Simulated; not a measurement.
# Ir3NdAu, r2SCAN: a self-consistent calculation at fixed positions

Program: an electronic-structure code (development build), plane waves with its own PAW datasets. The cell is a known structure type with other elements put in, at an estimated volume. It was generated, and needn't be a real material.

## Input

Lengths are in Å, energies in eV and positions fractional. Keys for the starting density, mixing and convergence are left out.

```yaml
crystal:
  lattice:
    - [4.433864, 0.0, 0.0]
    - [0.0, 4.433864, 0.0]
    - [0.0, 0.0, 4.433864]
  atoms:
    - { symbol: Ir, position: [0.0, 0.5, 0.5], spin: 1.0 }
    - { symbol: Ir, position: [0.5, 0.0, 0.5], spin: 1.0 }
    - { symbol: Ir, position: [0.5, 0.5, 0.0], spin: 1.0 }
    - { symbol: Nd, position: [0.0, 0.0, 0.0], spin: -3.0 }
    - { symbol: Au, position: [0.5, 0.5, 0.5] }
kpoints:
  mp_grid: { grid: [4, 4, 4], shift: [0.5, 0.5, 0.5] }
magnetization:
  spin_polarized: true
scf:
  occupations: { method: fermi_dirac }
hamiltonian:
  pseudopotentials: { kind: paw }
  xc: r2scan
basis:
  ecutwfc: 500
```

## Result

- Free energy: -56344.4727 eV per cell, -11268.8945 eV per atom (its zero depends on the PAW datasets)
- Energy extrapolated to zero smearing: -56344.3641 eV per cell
- Valence electrons: 84
- k-points at the start of the run: 32 (the crystal's symmetry wasn't imposed)
- Spin: collinear
- Total spin moment of the cell: about -2.0 μB

Electrons near each atom are the smooth valence density's integral over a sphere (radii in Å: Ir 1.40, Nd 1.40, Au 1.40). The spheres may overlap, only waves up to 11 Å⁻¹ are summed, and the values aren't ionic charges. The spin moments are the program's own, from other spheres that don't overlap.

| Atom | Electrons | Spin moment, μB |
|---|---|---|
| Ir 1 | 16.57 | 0.28 |
| Ir 2 | 16.57 | 0.28 |
| Ir 3 | 16.57 | 0.28 |
| Nd 4 | 11.53 | -3.09 |
| Au 5 | 20.06 | 0.21 |

Long-wave Fourier components of the smooth valence density, as its integral over the cell times exp(-iG·r), in electrons:

| h k l | d, Å | Re | Im |
|---|---|---|---|
| 0 0 1 | 4.434 | -18.6 | 0.00 |
| 0 1 0 | 4.434 | -18.6 | 0.00 |
| 1 0 0 | 4.434 | -18.6 | 0.00 |
| 0 1 1 | 3.135 | 8.48 | 0.00 |
| 0 1 -1 | 3.135 | 8.49 | 0.00 |
| 1 0 1 | 3.135 | 8.48 | 0.00 |
| 1 0 -1 | 3.135 | 8.49 | 0.00 |
| 1 1 0 | 3.135 | 8.48 | 0.00 |
| 1 -1 0 | 3.135 | 8.49 | 0.00 |
| 1 1 1 | 2.560 | 20.4 | 0.00 |
| 1 1 -1 | 2.560 | 20.4 | 0.00 |
| 1 -1 1 | 2.560 | 20.4 | 0.00 |
| 1 -1 -1 | 2.560 | 20.4 | 0.00 |
| 0 0 2 | 2.217 | 32.7 | 0.00 |

This state isn't known to be the ground state. An open f shell has many self-consistent states, and a run often ends in a higher one.
